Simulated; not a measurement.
# Fe2SrP2, RPBE: a self-consistent calculation at fixed positions

Program: an electronic-structure code (development build), plane waves with its own PAW datasets. The cell is a known structure type with other elements put in, then strained and with its atoms displaced. It was generated, and needn't be a real material.

## Input

Lengths are in Å, energies in eV and positions fractional. Keys for the starting density, mixing and convergence are left out.

```yaml
crystal:
  lattice:
    - [0.016463, 3.745763, -0.006637]
    - [3.732549, 0.016463, -0.007152]
    - [1.886093, 1.891866, -6.048412]
  atoms:
    - { symbol: Fe, position: [0.722268, 0.239404, 0.523211] }
    - { symbol: Fe, position: [0.2296, 0.751637, 0.485795] }
    - { symbol: Sr, position: [0.020052, 0.967056, 0.99768] }
    - { symbol: P, position: [0.31134, 0.343552, 0.314599] }
    - { symbol: P, position: [0.651101, 0.65914, 0.690378] }
kpoints:
  mp_grid: { grid: [5, 5, 3], shift: [0.0, 0.0, 0.0] }
magnetization:
  spin_polarized: false
scf:
  occupations: { method: fermi_dirac }
  lower_state_search: "off"
hamiltonian:
  pseudopotentials: { kind: paw }
  xc: rpbe
basis:
  ecutwfc: 420
```

## Result

- Free energy: -14043.0006 eV per cell, -2808.6001 eV per atom (its zero depends on the PAW datasets)
- Energy extrapolated to zero smearing: -14042.9529 eV per cell
- Valence electrons: 52
- k-points at the start of the run: 38
- Spin: not polarised

Electrons near each atom are the smooth valence density's integral over a sphere (radii in Å: Fe 1.40, Sr 1.40, P 1.39). The spheres may overlap, only waves up to 11 Å⁻¹ are summed, and the values aren't ionic charges.

| Atom | Electrons |
|---|---|
| Fe 1 | 16.53 |
| Fe 2 | 16.53 |
| Sr 3 | 8.06 |
| P 4 | 5.22 |
| P 5 | 5.28 |

Long-wave Fourier components of the smooth valence density, as its integral over the cell times exp(-iG·r), in electrons:

| h k l | d, Å | Re | Im |
|---|---|---|---|
| 0 0 1 | 6.042 | -24.2 | 0.99 |
| 1 0 1 | 3.581 | 0.03 | -1.26 |
| 1 0 0 | 3.574 | 2.56 | -1.09 |
| 0 1 1 | 3.570 | 4.62 | 1.31 |
| 0 1 0 | 3.562 | 3.70 | 1.21 |
| 0 0 2 | 3.021 | 24.3 | -1.05 |
| 1 0 2 | 2.748 | 11.4 | 0.27 |
| 0 1 2 | 2.743 | 2.49 | 0.97 |
| 1 0 -1 | 2.738 | 9.83 | 0.34 |
| 0 1 -1 | 2.732 | 3.38 | 0.61 |
| 1 1 1 | 2.656 | -14.4 | -2.58 |
| 1 -1 0 | 2.632 | -14.7 | -3.54 |
| 1 1 2 | 2.436 | 22.4 | 2.76 |
| 1 1 0 | 2.426 | 22.1 | 3.74 |

This state isn't known to be the ground state.
